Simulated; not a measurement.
# TbSi2Pd2, PBE: a self-consistent calculation at fixed positions

Program: an electronic-structure code (development build), plane waves with its own PAW datasets. The cell matches entry 1538945 of the Crystallography Open Database, at 1.001 times its volume per atom.

## Input

Lengths are in Å, energies in eV and positions fractional. Keys for the starting density, mixing and convergence are left out.

```yaml
crystal:
  lattice:
    - [-2.06742066, 2.06742066, 4.93800474]
    - [2.06742066, -2.06742066, 4.93800474]
    - [2.06742066, 2.06742066, -4.93800474]
  atoms:
    - { symbol: Tb, position: [0.0, 0.0, 0.0] }
    - { symbol: Si, position: [0.385, 0.385, 0.0] }
    - { symbol: Si, position: [0.615, 0.615, 0.0] }
    - { symbol: Pd, position: [0.75, 0.25, 0.5] }
    - { symbol: Pd, position: [0.25, 0.75, 0.5] }
kpoints:
  mp_grid: { grid: [5, 5, 6], shift: [0.5, 0.5, 0.0] }
magnetization:
  spin_polarized: true
scf:
  occupations: { method: fermi_dirac, width: 0.0303 }
hamiltonian:
  pseudopotentials: { kind: paw }
  xc: pbe
basis:
  ecutwfc: 420
```

## Result

- Free energy: -25165.6127 eV per cell, -5033.1225 eV per atom (its zero depends on the PAW datasets)
- Energy extrapolated to zero smearing: -25165.6052 eV per cell
- Valence electrons: 63
- k-points at the start of the run: 76 (the crystal's symmetry wasn't imposed)
- Spin: collinear
- Total spin moment of the cell: about 5.9 μB

Electrons near each atom are the smooth valence density's integral over a sphere (radii in Å: Tb 1.40, Si 1.40, Pd 1.40). The spheres may overlap, only waves up to 11 Å⁻¹ are summed, and the values aren't ionic charges. The spin moments are the program's own, from other spheres that don't overlap.

| Atom | Electrons | Spin moment, μB |
|---|---|---|
| Tb 1 | 16.72 | 5.88 |
| Si 2 | 3.77 | -0.01 |
| Si 3 | 3.77 | -0.01 |
| Pd 4 | 17.57 | 0.01 |
| Pd 5 | 17.57 | 0.01 |

Long-wave Fourier components of the smooth valence density, as its integral over the cell times exp(-iG·r), in electrons:

| h k l | d, Å | Re | Im |
|---|---|---|---|
| 1 1 -1 | 4.938 | -14.4 | 0.00 |
| 0 1 0 | 3.814 | 10.7 | 0.00 |
| 0 1 -1 | 3.814 | 10.7 | 0.00 |
| 1 0 0 | 3.814 | 10.7 | 0.00 |
| 1 0 -1 | 3.814 | 10.7 | 0.00 |
| 0 0 1 | 2.924 | -9.57 | 0.00 |
| 1 -1 0 | 2.924 | -9.59 | 0.00 |
| 1 2 -2 | 2.575 | 10.7 | 0.00 |
| 1 2 -1 | 2.575 | 10.7 | 0.00 |
| 2 1 -2 | 2.575 | 10.7 | 0.00 |
| 2 1 -1 | 2.575 | 10.7 | 0.00 |
| 0 2 -1 | 2.516 | 29.8 | 0.00 |
| 1 1 0 | 2.516 | 29.8 | 0.00 |
| 1 1 -2 | 2.516 | 29.8 | 0.00 |

This state isn't known to be the ground state. An open f shell has many self-consistent states, and a run often ends in a higher one.
